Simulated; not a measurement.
# CaMnO2, r2SCAN0: a self-consistent calculation at fixed positions

Program: an electronic-structure code (development build), plane waves with its own PAW datasets. The cell is a known structure type with other elements put in, then strained and with its atoms displaced. It was generated, and needn't be a real material.

## Input

Lengths are in Å, energies in eV and positions fractional. Keys for the starting density, mixing and convergence are left out.

```yaml
crystal:
  lattice:
    - [3.956195, -0.005536, -0.000655]
    - [-0.005536, 3.941011, -0.002579]
    - [-0.000564, -0.002223, 3.413335]
  atoms:
    - { symbol: Ca, position: [0.510309, 0.49838, 0.49518] }
    - { symbol: Mn, position: [0.997888, 0.985043, 0.991916], spin: 4.5 }
    - { symbol: O, position: [0.511086, 0.002521, 0.006428] }
    - { symbol: O, position: [0.005972, 0.503999, 0.996685] }
kpoints:
  mp_grid: { grid: [3, 3, 3], shift: [0, 0, 0] }
magnetization:
  spin_polarized: true
scf:
  occupations: { method: fermi_dirac }
hamiltonian:
  pseudopotentials: { kind: paw }
  xc: r2scan0
basis:
  ecutwfc: 500
```

## Result

The hybrid ran on the mesh above. Its free energy and density were then corrected to a 5×5×5 mesh, by adding the change that an r2SCAN run showed between the two meshes.

- Free energy: -6864.9365 eV per cell, -1716.2341 eV per atom (its zero depends on the PAW datasets)
- Valence electrons: 37
- k-points at the start of the run: 14
- Spin: collinear
- Total spin moment of the cell: about 3.7 μB

Electrons near each atom are the smooth valence density's integral over a sphere (radii in Å: Ca 1.40, Mn 1.40, O 0.95). The spheres may overlap, only waves up to 11 Å⁻¹ are summed, and the values aren't ionic charges. The spin moments are the program's own, from other spheres that don't overlap.

| Atom | Electrons | Spin moment, μB |
|---|---|---|
| Ca 1 | 8.38 | -0.01 |
| Mn 2 | 14.81 | 3.55 |
| O 3 | 5.74 | 0.00 |
| O 4 | 5.75 | 0.01 |

Long-wave Fourier components of the smooth valence density, as its integral over the cell times exp(-iG·r), in electrons:

| h k l | d, Å | Re | Im |
|---|---|---|---|
| 1 0 0 | 3.956 | 5.02 | 0.77 |
| 0 1 0 | 3.941 | 4.94 | 1.09 |
| 0 0 1 | 3.413 | 14.6 | 0.27 |
| 1 -1 0 | 2.796 | 6.43 | -0.91 |
| 1 1 0 | 2.788 | 6.42 | 1.44 |
| 1 0 -1 | 2.585 | 14.1 | -0.93 |
| 1 0 1 | 2.584 | 14.2 | 0.81 |
| 0 1 -1 | 2.582 | 14.1 | 0.59 |
| 0 1 1 | 2.579 | 14.0 | 1.33 |
| 1 -1 1 | 2.164 | -2.61 | 0.22 |
| 1 -1 -1 | 2.162 | -2.66 | -0.49 |
| 1 1 -1 | 2.161 | -2.59 | 1.23 |
| 1 1 1 | 2.158 | -2.67 | 1.94 |
| 2 0 0 | 1.978 | 17.0 | -0.90 |

This state isn't known to be the ground state.
